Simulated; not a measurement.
# Cr2Cl4Ge4Pt4Se4, a composed functional: a self-consistent calculation at fixed positions

Program: an electronic-structure code (development build), plane waves with its own PAW datasets. The cell is a stack of two films. It was generated, and needn't be a real material.

## Input

Lengths are in Å, energies in eV and positions fractional. Keys for the starting density, mixing and convergence are left out.

```yaml
crystal:
  lattice:
    - [6.070514, 0.052063, 0.054975]
    - [-0.055304, -6.489265, 0.012808]
    - [0.092693, -0.020329, 10.226589]
  atoms:
    - { symbol: Cr, position: [0.009104, 0.610589, 0.258186], spin: 3.0 }
    - { symbol: Cr, position: [0.519836, 0.1452, 0.096259], spin: 3.0 }
    - { symbol: Cl, position: [0.303961, 0.992879, 0.282375] }
    - { symbol: Cl, position: [0.718969, 0.237877, 0.265009] }
    - { symbol: Cl, position: [0.197661, 0.456052, 0.120071] }
    - { symbol: Cl, position: [0.772235, 0.775983, 0.06704] }
    - { symbol: Ge, position: [0.481779, 0.749782, 0.572518] }
    - { symbol: Ge, position: [0.908604, 0.437805, 0.687111] }
    - { symbol: Ge, position: [0.929706, 0.764859, 0.426764] }
    - { symbol: Ge, position: [0.420212, 0.491784, 0.839869] }
    - { symbol: Pt, position: [0.780929, 0.348894, 0.922538] }
    - { symbol: Pt, position: [0.34077, 0.867295, 0.938997] }
    - { symbol: Pt, position: [0.285116, 0.369868, 0.625753] }
    - { symbol: Pt, position: [0.776062, 0.91064, 0.662111] }
    - { symbol: Se, position: [0.157702, 0.028574, 0.73949] }
    - { symbol: Se, position: [0.692052, 0.254745, 0.583011] }
    - { symbol: Se, position: [0.700215, 0.99618, 0.865312] }
    - { symbol: Se, position: [0.190721, 0.265731, 0.438491] }
kpoints:
  mp_grid: { grid: [3, 3, 2], shift: [0.0, 0.5, 0.0] }
magnetization:
  spin_polarized: true
scf:
  occupations: { method: fermi_dirac }
hamiltonian:
  pseudopotentials: { kind: paw }
  xc:
    exchange: { pbe: { weight: 1.0, kappa: 0.909, mu: 0.2324 } }
    correlation: pbesol
basis:
  ecutwfc: 420
```

## Result

- Free energy: -100530.3067 eV per cell, -5585.0170 eV per atom (its zero depends on the PAW datasets)
- Energy extrapolated to zero smearing: -100530.1188 eV per cell
- Valence electrons: 248
- k-points at the start of the run: 10
- Spin: collinear

Electrons near each atom are the smooth valence density's integral over a sphere (radii in Å: Cr 1.40, Cl 1.28, Ge 1.40, Pt 1.40, Se 1.40). The spheres may overlap, only waves up to 11 Å⁻¹ are summed, and the values aren't ionic charges. The spin moments are the program's own, from other spheres that don't overlap.

| Atom | Electrons | Spin moment, μB |
|---|---|---|
| Cr 1 | 13.58 | 2.59 |
| Cr 2 | 13.17 | 3.04 |
| Cl 3 | 6.20 | -0.03 |
| Cl 4 | 6.26 | 0.00 |
| Cl 5 | 6.33 | 0.03 |
| Cl 6 | 6.17 | -0.02 |
| Ge 7 | 12.86 | 0.00 |
| Ge 8 | 13.35 | 0.00 |
| Ge 9 | 13.01 | -0.04 |
| Ge 10 | 12.76 | 0.01 |
| Pt 11 | 16.98 | 0.00 |
| Pt 12 | 16.91 | 0.01 |
| Pt 13 | 17.45 | -0.03 |
| Pt 14 | 17.38 | 0.00 |
| Se 15 | 15.01 | 0.00 |
| Se 16 | 15.40 | -0.01 |
| Se 17 | 15.53 | -0.02 |
| Se 18 | 15.32 | -0.05 |

Long-wave Fourier components of the smooth valence density, as its integral over the cell times exp(-iG·r), in electrons:

| h k l | d, Å | Re | Im |
|---|---|---|---|
| 0 0 1 | 10.225 | -11.3 | 52.2 |
| 0 1 0 | 6.489 | 7.42 | -19.1 |
| 1 0 0 | 6.069 | -4.58 | 10.1 |
| 0 1 1 | 5.489 | 20.8 | 13.3 |
| 0 1 -1 | 5.468 | 1.84 | -4.70 |
| 1 0 1 | 5.261 | -37.2 | -7.34 |
| 1 0 -1 | 5.178 | -11.1 | 23.4 |
| 0 0 2 | 5.113 | 0.55 | -9.86 |
| 1 -1 0 | 4.471 | -16.2 | 3.00 |
| 1 1 0 | 4.395 | -17.0 | 17.4 |
| 1 -1 1 | 4.112 | -63.9 | 5.08 |
| 1 -1 -1 | 4.081 | -5.54 | -23.3 |
| 1 1 1 | 4.061 | 32.9 | 16.7 |
| 0 1 2 | 4.024 | -11.3 | 4.92 |

This state isn't known to be the ground state.
